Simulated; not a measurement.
# B2O6La2Na2, a composed functional: a self-consistent calculation at fixed positions

Program: an electronic-structure code (development build), plane waves with its own PAW datasets. The cell is a known structure type with other elements put in, then strained and with its atoms displaced. It was generated, and needn't be a real material.

## Input

Lengths are in Å, energies in eV and positions fractional. Keys for the starting density, mixing and convergence are left out.

```yaml
crystal:
  lattice:
    - [4.502075, 2.587986, -0.017331]
    - [4.5687, -2.702535, 0.023622]
    - [0.907098, 0.033401, -5.832623]
  atoms:
    - { symbol: B, position: [0.842911, 0.81765, 0.752364] }
    - { symbol: B, position: [0.180196, 0.158004, 0.23023] }
    - { symbol: O, position: [0.72096, 0.68893, 0.669824] }
    - { symbol: O, position: [0.299374, 0.332134, 0.306212] }
    - { symbol: La, position: [0.156738, 0.162575, 0.748148] }
    - { symbol: La, position: [0.861672, 0.795952, 0.235712] }
    - { symbol: O, position: [0.725885, 0.071925, 0.788663] }
    - { symbol: O, position: [0.912242, 0.286973, 0.210026] }
    - { symbol: O, position: [0.337517, 0.860697, 0.196898] }
    - { symbol: O, position: [0.095828, 0.715422, 0.82003] }
    - { symbol: Na, position: [0.502613, 0.507063, 0.985252] }
    - { symbol: Na, position: [0.517579, 0.476946, 0.505506] }
kpoints:
  mp_grid: { grid: [4, 4, 3], shift: [0.0, 0.0, 0.5] }
magnetization:
  spin_polarized: false
scf:
  occupations: { method: fermi_dirac }
  lower_state_search: "off"
hamiltonian:
  pseudopotentials: { kind: paw }
  xc: { exchange: { rpw86: 0.78, slater: 0.22 }, correlation: pbe }
basis:
  ecutwfc: 420
```

## Result

- Free energy: -19182.9009 eV per cell, -1598.5751 eV per atom (its zero depends on the PAW datasets)
- Energy extrapolated to zero smearing: -19182.8030 eV per cell
- Valence electrons: 82
- k-points at the start of the run: 26
- Spin: not polarised

Electrons near each atom are the smooth valence density's integral over a sphere (radii in Å: B 1.15, O 0.95, La 1.40, Na 1.40). The spheres may overlap, only waves up to 11 Å⁻¹ are summed, and the values aren't ionic charges.

| Atom | Electrons |
|---|---|
| B 1 | 7.27 |
| B 2 | 5.76 |
| O 3 | 5.95 |
| O 4 | 5.80 |
| La 5 | 8.29 |
| La 6 | 8.29 |
| O 7 | 6.07 |
| O 8 | 6.02 |
| O 9 | 5.85 |
| O 10 | 6.04 |
| Na 11 | 8.73 |
| Na 12 | 8.59 |

Long-wave Fourier components of the smooth valence density, as its integral over the cell times exp(-iG·r), in electrons:

| h k l | d, Å | Re | Im |
|---|---|---|---|
| 0 0 1 | 5.833 | 3.29 | 0.49 |
| 0 1 0 | 4.610 | -6.59 | 2.21 |
| 1 0 0 | 4.501 | -2.48 | 0.96 |
| 1 1 0 | 4.481 | 5.62 | 0.38 |
| 1 1 1 | 3.850 | -0.41 | 1.25 |
| 0 1 1 | 3.738 | -1.12 | 5.01 |
| 1 0 1 | 3.730 | -3.56 | -1.13 |
| 0 1 -1 | 3.507 | 7.90 | 0.23 |
| 1 0 -1 | 3.418 | 9.76 | -2.68 |
| 1 1 -1 | 3.316 | 10.4 | -1.00 |
| 0 0 2 | 2.916 | -16.8 | -0.49 |
| 1 -1 0 | 2.644 | 16.3 | 0.08 |
| 1 1 2 | 2.636 | 3.44 | 2.13 |
| 1 2 0 | 2.632 | -14.6 | -1.46 |

This state isn't known to be the ground state.
